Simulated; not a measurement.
# LiB2Pd, PBE: a self-consistent calculation at fixed positions

Program: an electronic-structure code (development build), plane waves with its own PAW datasets. The cell is a known structure type with other elements put in, then strained and with its atoms displaced. It was generated, and needn't be a real material.

## Input

Lengths are in Å, energies in eV and positions fractional. Keys for the starting density, mixing and convergence are left out.

```yaml
crystal:
  lattice:
    - [0.033694, 2.544746, 2.566375]
    - [2.56257, 0.032926, 2.567143]
    - [2.559304, 2.542248, 0.036192]
  atoms:
    - { symbol: Li, position: [0.009487, 0.978644, 0.035422] }
    - { symbol: B, position: [0.28793, 0.264745, 0.214255] }
    - { symbol: B, position: [0.717715, 0.793705, 0.74591] }
    - { symbol: Pd, position: [0.503554, 0.512389, 0.487948] }
kpoints:
  mp_grid: { grid: [6, 6, 6], shift: [0.0, 0.5, 0.5] }
magnetization:
  spin_polarized: false
scf:
  occupations: { method: fermi_dirac }
  lower_state_search: "off"
hamiltonian:
  pseudopotentials: { kind: paw }
  xc: pbe
basis:
  ecutwfc: 420
```

## Result

- Free energy: -7487.3871 eV per cell, -1871.8468 eV per atom (its zero depends on the PAW datasets)
- Energy extrapolated to zero smearing: -7487.3734 eV per cell
- Valence electrons: 27
- k-points at the start of the run: 108
- Spin: not polarised

Electrons near each atom are the smooth valence density's integral over a sphere (radii in Å: Li 1.40, B 1.15, Pd 1.40). The spheres may overlap, only waves up to 11 Å⁻¹ are summed, and the values aren't ionic charges.

| Atom | Electrons |
|---|---|
| Li 1 | 4.32 |
| B 2 | 2.89 |
| B 3 | 2.90 |
| Pd 4 | 18.19 |

Long-wave Fourier components of the smooth valence density, as its integral over the cell times exp(-iG·r), in electrons:

| h k l | d, Å | Re | Im |
|---|---|---|---|
| 1 1 1 | 2.972 | -9.52 | -0.02 |
| 0 1 0 | 2.921 | -9.20 | 1.10 |
| 1 0 0 | 2.920 | -10.0 | 0.15 |
| 0 0 1 | 2.917 | -9.20 | -1.26 |
| 1 1 0 | 2.548 | 9.78 | -0.45 |
| 0 1 1 | 2.544 | 9.79 | -0.06 |
| 1 0 1 | 2.527 | 9.65 | -0.19 |
| 1 2 1 | 1.813 | 8.07 | -0.80 |
| 2 1 1 | 1.807 | 8.05 | -0.62 |
| 1 1 2 | 1.803 | 7.93 | -0.15 |
| 1 0 -1 | 1.788 | 7.83 | -0.45 |
| 1 -1 0 | 1.782 | 7.80 | 0.16 |
| 0 1 -1 | 1.782 | 7.64 | -0.60 |
| 2 2 1 | 1.549 | -3.22 | 0.47 |

This state isn't known to be the ground state.
